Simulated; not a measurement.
# Hg2Pr2Ag2Se6, r2SCAN: a self-consistent calculation at fixed positions

Program: an electronic-structure code (development build), plane waves with its own PAW datasets. The cell is a known structure type with other elements put in, at an estimated volume. It was generated, and needn't be a real material.

## Input

Lengths are in Å, energies in eV and positions fractional. Keys for the starting density, mixing and convergence are left out.

```yaml
crystal:
  lattice:
    - [4.0396338, 0.0, 0.0]
    - [2.01981739, -7.37624504, 0.0]
    - [0.0, 0.0, -10.47086422]
  atoms:
    - { symbol: Hg, position: [0.45548, 0.08904, 0.75] }
    - { symbol: Hg, position: [0.54452, 0.91096, 0.25] }
    - { symbol: Pr, position: [0.0, 0.0, 0.0] }
    - { symbol: Pr, position: [0.0, 0.0, 0.5] }
    - { symbol: Ag, position: [0.7432, 0.5136, 0.75] }
    - { symbol: Ag, position: [0.2568, 0.4864, 0.25] }
    - { symbol: Se, position: [0.37569, 0.24862, 0.95219] }
    - { symbol: Se, position: [0.62431, 0.75138, 0.45219] }
    - { symbol: Se, position: [0.62431, 0.75138, 0.04781] }
    - { symbol: Se, position: [0.37569, 0.24862, 0.54781] }
    - { symbol: Se, position: [0.06176, 0.87648, 0.75] }
    - { symbol: Se, position: [0.93824, 0.12352, 0.25] }
kpoints:
  mp_grid: { grid: [5, 3, 2], shift: [0.0, 0.5, 0.5] }
magnetization:
  spin_polarized: false
scf:
  occupations: { method: fermi_dirac }
  lower_state_search: "off"
hamiltonian:
  pseudopotentials: { kind: paw }
  xc: r2scan
basis:
  ecutwfc: 500
```

## Result

- Free energy: -89634.1700 eV per cell, -7469.5142 eV per atom (its zero depends on the PAW datasets)
- Energy extrapolated to zero smearing: -89633.8581 eV per cell
- Valence electrons: 200
- k-points at the start of the run: 8
- Spin: not polarised

Electrons near each atom are the smooth valence density's integral over a sphere (radii in Å: Hg 1.40, Pr 1.40, Ag 1.40, Se 1.40). The spheres may overlap, only waves up to 11 Å⁻¹ are summed, and the values aren't ionic charges.

| Atom | Electrons |
|---|---|
| Hg 1 | 18.95 |
| Hg 2 | 18.95 |
| Pr 3 | 10.59 |
| Pr 4 | 10.59 |
| Ag 5 | 17.72 |
| Ag 6 | 17.72 |
| Se 7 | 15.22 |
| Se 8 | 15.22 |
| Se 9 | 15.22 |
| Se 10 | 15.22 |
| Se 11 | 15.26 |
| Se 12 | 15.26 |

Long-wave Fourier components of the smooth valence density, as its integral over the cell times exp(-iG·r), in electrons:

| h k l | d, Å | Re | Im |
|---|---|---|---|
| 0 1 0 | 7.376 | 39.6 | 0.00 |
| 0 1 1 | 6.030 | 12.6 | 0.00 |
| 0 1 -1 | 6.030 | -12.6 | 0.00 |
| 0 0 2 | 5.235 | -29.1 | 0.00 |
| 0 1 2 | 4.269 | 2.27 | 0.00 |
| 0 1 -2 | 4.269 | 2.27 | 0.00 |
| 1 1 0 | 3.896 | -27.2 | 0.00 |
| 1 0 0 | 3.896 | -27.2 | 0.00 |
| 0 2 0 | 3.688 | 6.65 | 0.00 |
| 1 1 1 | 3.652 | 1.11 | 0.00 |
| 1 1 -1 | 3.652 | -1.11 | 0.00 |
| 1 0 1 | 3.652 | -1.11 | 0.00 |
| 1 0 -1 | 3.652 | 1.11 | 0.00 |
| 0 2 1 | 3.479 | 6.12 | 0.00 |

This state isn't known to be the ground state.
